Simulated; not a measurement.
# CmAs, PBE: a self-consistent calculation at fixed positions

Program: an electronic-structure code (development build), plane waves with its own PAW datasets. The cell matches entry 1008976 of the Crystallography Open Database, at 0.974 times its volume per atom.

## Input

Lengths are in Å, energies in eV and positions fractional. Keys for the starting density, mixing and convergence are left out.

```yaml
crystal:
  lattice:
    - [0.0, 2.924982, 2.924982]
    - [2.924982, 0.0, 2.924982]
    - [2.924982, 2.924982, 0.0]
  atoms:
    - { symbol: Cm, position: [0.5, 0.5, 0.5] }
    - { symbol: As, position: [0.0, 0.0, 0.0] }
kpoints:
  mp_grid: { grid: [5, 5, 5], shift: [0.0, 0.0, 0.0] }
magnetization:
  spin_polarized: false
scf:
  occupations: { method: fermi_dirac }
  lower_state_search: "off"
hamiltonian:
  pseudopotentials: { kind: paw }
  xc: pbe
basis:
  ecutwfc: 420
```

## Result

- Free energy: -21048.4642 eV per cell, -10524.2321 eV per atom (its zero depends on the PAW datasets)
- Energy extrapolated to zero smearing: -21048.1298 eV per cell
- Valence electrons: 33
- k-points at the start of the run: 10
- Spin: not polarised

Electrons near each atom are the smooth valence density's integral over a sphere (radii in Å: Cm 1.40, As 1.40). The spheres may overlap, only waves up to 11 Å⁻¹ are summed, and the values aren't ionic charges.

| Atom | Electrons |
|---|---|
| Cm 1 | 15.46 |
| As 2 | 14.21 |

Long-wave Fourier components of the smooth valence density, as its integral over the cell times exp(-iG·r), in electrons:

| h k l | d, Å | Re | Im |
|---|---|---|---|
| 0 0 1 | 3.377 | 0.14 | 0.00 |
| 0 1 0 | 3.377 | 0.14 | 0.00 |
| 1 0 0 | 3.377 | 0.14 | 0.00 |
| 1 1 1 | 3.377 | 0.14 | 0.00 |
| 0 1 1 | 2.925 | 19.2 | 0.00 |
| 1 0 1 | 2.925 | 19.2 | 0.00 |
| 1 1 0 | 2.925 | 19.2 | 0.00 |
| 0 1 -1 | 2.068 | 13.2 | 0.00 |
| 1 0 -1 | 2.068 | 13.2 | 0.00 |
| 1 1 2 | 2.068 | 13.2 | 0.00 |
| 1 2 1 | 2.068 | 13.2 | 0.00 |
| 1 -1 0 | 2.068 | 13.2 | 0.00 |
| 2 1 1 | 2.068 | 13.2 | 0.00 |
| 1 1 -1 | 1.764 | 1.93 | 0.00 |

This state isn't known to be the ground state.
